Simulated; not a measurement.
# Ce2Ag2Tl2, r2SCAN: a self-consistent calculation at fixed positions

Program: an electronic-structure code (development build), plane waves with its own PAW datasets. The cell is a known structure type with other elements put in, at an estimated volume. It was generated, and needn't be a real material.

## Input

Lengths are in Å, energies in eV and positions fractional. Keys for the starting density, mixing and convergence are left out.

```yaml
crystal:
  lattice:
    - [2.375884, 4.115149, 0.0]
    - [-2.375884, 4.115149, 0.0]
    - [0.0, 0.0, 8.063011]
  atoms:
    - { symbol: Ce, position: [0.0, 0.0, 0.25] }
    - { symbol: Ce, position: [0.0, 0.0, 0.75] }
    - { symbol: Ag, position: [0.3333, 0.3334, 0.0052] }
    - { symbol: Ag, position: [0.6666, 0.6667, 0.5052] }
    - { symbol: Tl, position: [0.3333, 0.3334, 0.4547] }
    - { symbol: Tl, position: [0.6666, 0.6667, 0.9547] }
kpoints:
  mp_grid: { grid: [5, 5, 3], shift: [0.0, 0.0, 0.0] }
magnetization:
  spin_polarized: false
scf:
  occupations: { method: fermi_dirac, width: 0.0532 }
  lower_state_search: standard
hamiltonian:
  pseudopotentials: { kind: paw }
  xc: r2scan
basis:
  ecutwfc: 500
```

## Result

- Free energy: -51305.5234 eV per cell, -8550.9206 eV per atom (its zero depends on the PAW datasets)
- Energy extrapolated to zero smearing: -51305.4854 eV per cell
- Valence electrons: 88
- k-points at the start of the run: 24
- Spin: not polarised

Electrons near each atom are the smooth valence density's integral over a sphere (radii in Å: Ce 1.40, Ag 1.40, Tl 1.40). The spheres may overlap, only waves up to 11 Å⁻¹ are summed, and the values aren't ionic charges.

| Atom | Electrons |
|---|---|
| Ce 1 | 9.21 |
| Ce 2 | 9.21 |
| Ag 3 | 18.16 |
| Ag 4 | 18.16 |
| Tl 5 | 11.51 |
| Tl 6 | 11.51 |

Long-wave Fourier components of the smooth valence density, as its integral over the cell times exp(-iG·r), in electrons:

| h k l | d, Å | Re | Im |
|---|---|---|---|
| 0 1 0 | 4.115 | -10.6 | 0.01 |
| 1 0 0 | 4.115 | -10.6 | -0.01 |
| 1 1 0 | 4.115 | -10.6 | 0.00 |
| 0 0 2 | 4.032 | 31.7 | 7.84 |
| 0 1 1 | 3.665 | -4.96 | -10.9 |
| 0 1 -1 | 3.665 | 4.95 | -10.9 |
| 1 0 1 | 3.665 | -4.95 | -10.9 |
| 1 0 -1 | 3.665 | 4.96 | -10.9 |
| 1 1 1 | 3.665 | 4.96 | 10.9 |
| 1 1 -1 | 3.665 | -4.96 | 10.9 |
| 0 1 2 | 2.880 | -26.1 | -2.73 |
| 0 1 -2 | 2.880 | -26.1 | 2.74 |
| 1 0 2 | 2.880 | -26.1 | -2.74 |
| 1 0 -2 | 2.880 | -26.1 | 2.73 |

This state isn't known to be the ground state.
